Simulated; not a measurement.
# Si2Ge2S2, PBE: a self-consistent calculation at fixed positions

Program: an electronic-structure code (development build), plane waves with its own PAW datasets. The cell is a known structure type with other elements put in, at an estimated volume. It was generated, and needn't be a real material.

## Input

Lengths are in Å, energies in eV and positions fractional. Keys for the starting density, mixing and convergence are left out.

```yaml
crystal:
  lattice:
    - [4.318104, 0.0, 0.0]
    - [-2.159052, 3.739592, 0.0]
    - [0.0, 0.0, 7.015497]
  atoms:
    - { symbol: Si, position: [0.3333, 0.6667, 0.059] }
    - { symbol: Si, position: [0.6666, 0.3333, 0.559] }
    - { symbol: Ge, position: [0.3333, 0.6667, 0.444] }
    - { symbol: Ge, position: [0.6666, 0.3333, 0.944] }
    - { symbol: S, position: [0.0, 0.0, 0.247] }
    - { symbol: S, position: [0.0, 0.0, 0.747] }
kpoints:
  mp_grid: { grid: [5, 5, 3], shift: [0.0, 0.0, 0.5] }
magnetization:
  spin_polarized: false
scf:
  occupations: { method: cold, width: 0.2868 }
  lower_state_search: "off"
hamiltonian:
  pseudopotentials: { kind: paw }
  xc: pbe
basis:
  ecutwfc: 420
```

## Result

- Free energy: -11663.4418 eV per cell, -1943.9070 eV per atom (its zero depends on the PAW datasets)
- Energy extrapolated to zero smearing: -11663.4335 eV per cell
- Valence electrons: 48
- k-points at the start of the run: 24
- Spin: not polarised

Electrons near each atom are the smooth valence density's integral over a sphere (radii in Å: Si 1.40, Ge 1.40, S 1.32). The spheres may overlap, only waves up to 11 Å⁻¹ are summed, and the values aren't ionic charges.

| Atom | Electrons |
|---|---|
| Si 1 | 3.07 |
| Si 2 | 3.07 |
| Ge 3 | 12.78 |
| Ge 4 | 12.78 |
| S 5 | 5.10 |
| S 6 | 5.10 |

Long-wave Fourier components of the smooth valence density, as its integral over the cell times exp(-iG·r), in electrons:

| h k l | d, Å | Re | Im |
|---|---|---|---|
| 0 1 0 | 3.740 | -5.35 | 0.00 |
| 1 0 0 | 3.740 | -5.35 | 0.00 |
| 1 -1 0 | 3.740 | -5.35 | 0.00 |
| 0 0 2 | 3.508 | 11.7 | 11.2 |
| 0 1 1 | 3.300 | 6.84 | -14.4 |
| 0 1 -1 | 3.300 | -6.84 | -14.4 |
| 1 0 1 | 3.300 | -6.84 | 14.4 |
| 1 0 -1 | 3.300 | 6.83 | 14.4 |
| 1 -1 1 | 3.300 | 6.84 | -14.4 |
| 1 -1 -1 | 3.300 | -6.83 | -14.4 |
| 0 1 2 | 2.558 | -10.7 | -5.41 |
| 0 1 -2 | 2.558 | -10.7 | 5.41 |
| 1 0 2 | 2.558 | -10.7 | -5.42 |
| 1 0 -2 | 2.558 | -10.8 | 5.41 |

This state isn't known to be the ground state.
